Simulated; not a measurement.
# Ba2B2O6Mg, PBE: a self-consistent calculation at fixed positions

Program: an electronic-structure code (development build), plane waves with its own PAW datasets. The cell matches entry 1510685 of the Crystallography Open Database, at 1.047 times its volume per atom.

## Input

Lengths are in Å, energies in eV and positions fractional. Keys for the starting density, mixing and convergence are left out.

```yaml
crystal:
  lattice:
    - [2.712563, 4.698293, 0.0]
    - [-2.712563, 4.698293, 0.0]
    - [0.0, -3.132195, 5.591311]
  atoms:
    - { symbol: Ba, position: [0.22414, 0.22414, 0.67242] }
    - { symbol: Ba, position: [0.77586, 0.77586, 0.32758] }
    - { symbol: B, position: [0.4099, 0.4099, 0.2297] }
    - { symbol: B, position: [0.5901, 0.5901, 0.7703] }
    - { symbol: O, position: [0.2606, 0.7083, 0.2295] }
    - { symbol: O, position: [0.2606, 0.2606, 0.2295] }
    - { symbol: O, position: [0.7083, 0.2606, 0.2295] }
    - { symbol: O, position: [0.7394, 0.2917, 0.7705] }
    - { symbol: O, position: [0.2917, 0.7394, 0.7705] }
    - { symbol: O, position: [0.7394, 0.7394, 0.7705] }
    - { symbol: Mg, position: [0.0, 0.0, 0.0] }
kpoints:
  mp_grid: { grid: [4, 4, 3], shift: [0.0, 0.0, 0.0] }
magnetization:
  spin_polarized: false
scf:
  occupations: { method: fermi_dirac, width: 0.0124 }
  lower_state_search: "off"
hamiltonian:
  pseudopotentials: { kind: paw }
  xc: pbe
basis:
  ecutwfc: 420
```

## Result

- Free energy: -17554.8766 eV per cell, -1595.8979 eV per atom (its zero depends on the PAW datasets)
- Energy extrapolated to zero smearing: -17554.8766 eV per cell
- Valence electrons: 72
- k-points at the start of the run: 17
- Spin: not polarised

Electrons near each atom are the smooth valence density's integral over a sphere (radii in Å: Ba 1.40, B 1.15, O 0.95, Mg 1.40). The spheres may overlap, only waves up to 11 Å⁻¹ are summed, and the values aren't ionic charges.

| Atom | Electrons |
|---|---|
| Ba 1 | 7.40 |
| Ba 2 | 7.40 |
| B 3 | 5.07 |
| B 4 | 5.07 |
| O 5 | 5.84 |
| O 6 | 5.84 |
| O 7 | 5.84 |
| O 8 | 5.84 |
| O 9 | 5.84 |
| O 10 | 5.84 |
| Mg 11 | 9.29 |

Long-wave Fourier components of the smooth valence density, as the integral over the cell of the density times exp(-iG·r), in electrons:

| h k l | d, Å | Re | Im |
|---|---|---|---|
| 0 0 1 | 5.591 | 7.05 | 0.00 |
| 0 1 0 | 4.524 | 2.70 | 0.00 |
| 1 0 0 | 4.524 | 2.70 | 0.00 |
| 1 1 -1 | 4.524 | 2.70 | 0.00 |
| 0 1 -1 | 4.099 | 9.47 | 0.00 |
| 1 0 -1 | 4.099 | 9.47 | 0.00 |
| 1 1 0 | 4.099 | 9.47 | 0.00 |
| 0 1 1 | 3.128 | 1.53 | 0.00 |
| 1 0 1 | 3.128 | 1.53 | 0.00 |
| 1 1 -2 | 3.128 | 1.53 | 0.00 |
| 0 0 2 | 2.796 | -23.8 | 0.00 |
| 0 1 -2 | 2.730 | 18.4 | 0.00 |
| 1 0 -2 | 2.730 | 18.4 | 0.00 |
| 1 1 1 | 2.730 | 18.4 | 0.00 |

This state isn't known to be the ground state.
